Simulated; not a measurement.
# Zn4Cl5, r2SCAN: a self-consistent calculation at fixed positions

Program: an electronic-structure code (development build), plane waves with its own PAW datasets. The system is an isolated atom, molecule or cluster in a periodic box.

## Input

Lengths are in Å, energies in eV and positions fractional. Keys for the starting density, mixing and convergence are left out.

```yaml
crystal:
  lattice:
    - [17.650694, 0.0, 0.0]
    - [0.0, 15.846588, 0.0]
    - [0.0, 0.0, 16.328038]
  atoms:
    - { symbol: Zn, position: [0.519345009, 0.432527609, 0.431072381] }
    - { symbol: Cl, position: [0.422386889, 0.41717058, 0.347638599] }
    - { symbol: Cl, position: [0.614138557, 0.358200551, 0.400895666] }
    - { symbol: Cl, position: [0.476438559, 0.401101036, 0.555779136] }
    - { symbol: Cl, position: [0.550478321, 0.575796769, 0.433982383] }
    - { symbol: Zn, position: [0.321588287, 0.50806135, 0.393839593] }
    - { symbol: Zn, position: [0.678411713, 0.58382407, 0.403248417] }
    - { symbol: Cl, position: [0.362734572, 0.641799449, 0.388443385] }
    - { symbol: Zn, position: [0.57463761, 0.429438259, 0.652361401] }
kpoints:
  mp_grid: { grid: [1, 1, 1], shift: [0.0, 0.0, 0.0] }
magnetization:
  spin_polarized: true
scf:
  occupations: { method: fermi_dirac }
hamiltonian:
  pseudopotentials: { kind: paw }
  xc: r2scan
basis:
  ecutwfc: 500
```

## Result

- Free energy: -18723.4168 eV per cell, -2080.3796 eV per atom (its zero depends on the PAW datasets)
- Energy extrapolated to zero smearing: -18723.3385 eV per cell
- Valence electrons: 83
- k-points at the start of the run: 1
- Spin: collinear
- Total spin moment of the cell: about 1.0 μB

Electrons near each atom are the smooth valence density's integral over a sphere (radii in Å: Zn 1.40, Cl 1.28). The spheres may overlap, only waves up to 11 Å⁻¹ are summed, and the values aren't ionic charges. The spin moments are the program's own, from other spheres that don't overlap.

| Atom | Electrons | Spin moment, μB |
|---|---|---|
| Zn 1 | 11.71 | 0.00 |
| Cl 2 | 6.26 | -0.02 |
| Cl 3 | 6.28 | 0.01 |
| Cl 4 | 6.26 | 0.07 |
| Cl 5 | 6.23 | 0.11 |
| Zn 6 | 10.94 | -0.09 |
| Zn 7 | 10.82 | 0.20 |
| Cl 8 | 6.17 | -0.03 |
| Zn 9 | 10.83 | 0.15 |

Long-wave Fourier components of the smooth valence density, as its integral over the cell times exp(-iG·r), in electrons:

| h k l | d, Å | Re | Im |
|---|---|---|---|
| 1 0 0 | 17.651 | -61.7 | 3.92 |
| 0 0 1 | 16.328 | -63.9 | -23.9 |
| 0 1 0 | 15.847 | -69.3 | -7.71 |
| 1 0 1 | 11.986 | 41.3 | 9.96 |
| 1 0 -1 | 11.986 | 53.9 | -17.0 |
| 1 1 0 | 11.792 | 54.1 | 8.31 |
| 1 -1 0 | 11.792 | 48.7 | -13.4 |
| 0 1 1 | 11.372 | 59.1 | 24.2 |
| 0 1 -1 | 11.372 | 47.5 | -14.1 |
| 1 1 1 | 9.559 | -38.2 | -14.9 |
| 1 1 -1 | 9.559 | -44.2 | 4.05 |
| 1 -1 1 | 9.559 | -28.8 | -1.47 |
| 1 -1 -1 | 9.559 | -47.3 | 21.5 |
| 2 0 0 | 8.825 | 18.8 | -8.34 |

This state isn't known to be the ground state.
